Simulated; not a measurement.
# TaO4BrHg2, r2SCAN: a self-consistent calculation at fixed positions

Program: an electronic-structure code (development build), plane waves with its own PAW datasets. The cell is a known structure type with other elements put in, at an estimated volume, with no exact symmetry. It was generated, and needn't be a real material.

## Input

Lengths are in Å, energies in eV and positions fractional. Keys for the starting density, mixing and convergence are left out.

```yaml
crystal:
  lattice:
    - [3.6668647, 0.00022776, -0.00020479]
    - [0.00022776, 3.66893655, 0.0002937]
    - [-0.0004825, 0.00069428, 8.64706212]
  atoms:
    - { symbol: Ta, position: [0.014369, 0.02706, 0.002982] }
    - { symbol: O, position: [0.494293, 0.973779, 0.838284] }
    - { symbol: O, position: [0.006102, 0.489703, 0.858678] }
    - { symbol: O, position: [0.455451, 0.9878, 0.157803] }
    - { symbol: O, position: [0.009847, 0.516874, 0.136734] }
    - { symbol: Br, position: [0.995685, 0.01211, 0.506787] }
    - { symbol: Hg, position: [0.480443, 0.473083, 0.742797] }
    - { symbol: Hg, position: [0.481658, 0.456709, 0.271994] }
kpoints:
  mp_grid: { grid: [5, 5, 2], shift: [0.5, 0.5, 0.5] }
magnetization:
  spin_polarized: false
scf:
  occupations: { method: gaussian, width: 0.0108 }
  lower_state_search: "off"
hamiltonian:
  pseudopotentials: { kind: paw }
  xc: r2scan
basis:
  ecutwfc: 500
```

## Result

- Free energy: -42663.4209 eV per cell, -5332.9276 eV per atom (its zero depends on the PAW datasets)
- Energy extrapolated to zero smearing: -42663.4209 eV per cell
- Valence electrons: 84
- k-points at the start of the run: 25
- Spin: not polarised

Electrons near each atom are the smooth valence density's integral over a sphere (radii in Å: Ta 1.40, O 0.95, Br 1.40, Hg 1.40). The spheres may overlap, only waves up to 11 Å⁻¹ are summed, and the values aren't ionic charges.

| Atom | Electrons |
|---|---|
| Ta 1 | 10.91 |
| O 2 | 5.79 |
| O 3 | 5.81 |
| O 4 | 5.78 |
| O 5 | 5.78 |
| Br 6 | 6.05 |
| Hg 7 | 19.02 |
| Hg 8 | 18.79 |

Long-wave Fourier components of the smooth valence density, as its integral over the cell times exp(-iG·r), in electrons:

| h k l | d, Å | Re | Im |
|---|---|---|---|
| 0 0 1 | 8.647 | 15.6 | 0.41 |
| 0 0 2 | 4.324 | -23.5 | 1.96 |
| 0 1 0 | 3.669 | -16.6 | -6.49 |
| 1 0 0 | 3.667 | -16.7 | -6.06 |
| 0 1 1 | 3.378 | 3.86 | -0.05 |
| 0 1 -1 | 3.377 | 6.00 | 0.91 |
| 1 0 -1 | 3.376 | 8.21 | -1.38 |
| 1 0 1 | 3.376 | 6.30 | -1.81 |
| 0 0 3 | 2.882 | -6.28 | -1.58 |
| 0 1 2 | 2.798 | 29.7 | 0.85 |
| 0 1 -2 | 2.797 | 27.6 | 5.95 |
| 1 0 -2 | 2.797 | 34.1 | 5.52 |
| 1 0 2 | 2.796 | 32.4 | 0.21 |
| 1 1 0 | 2.594 | 12.0 | 4.09 |

This state isn't known to be the ground state.
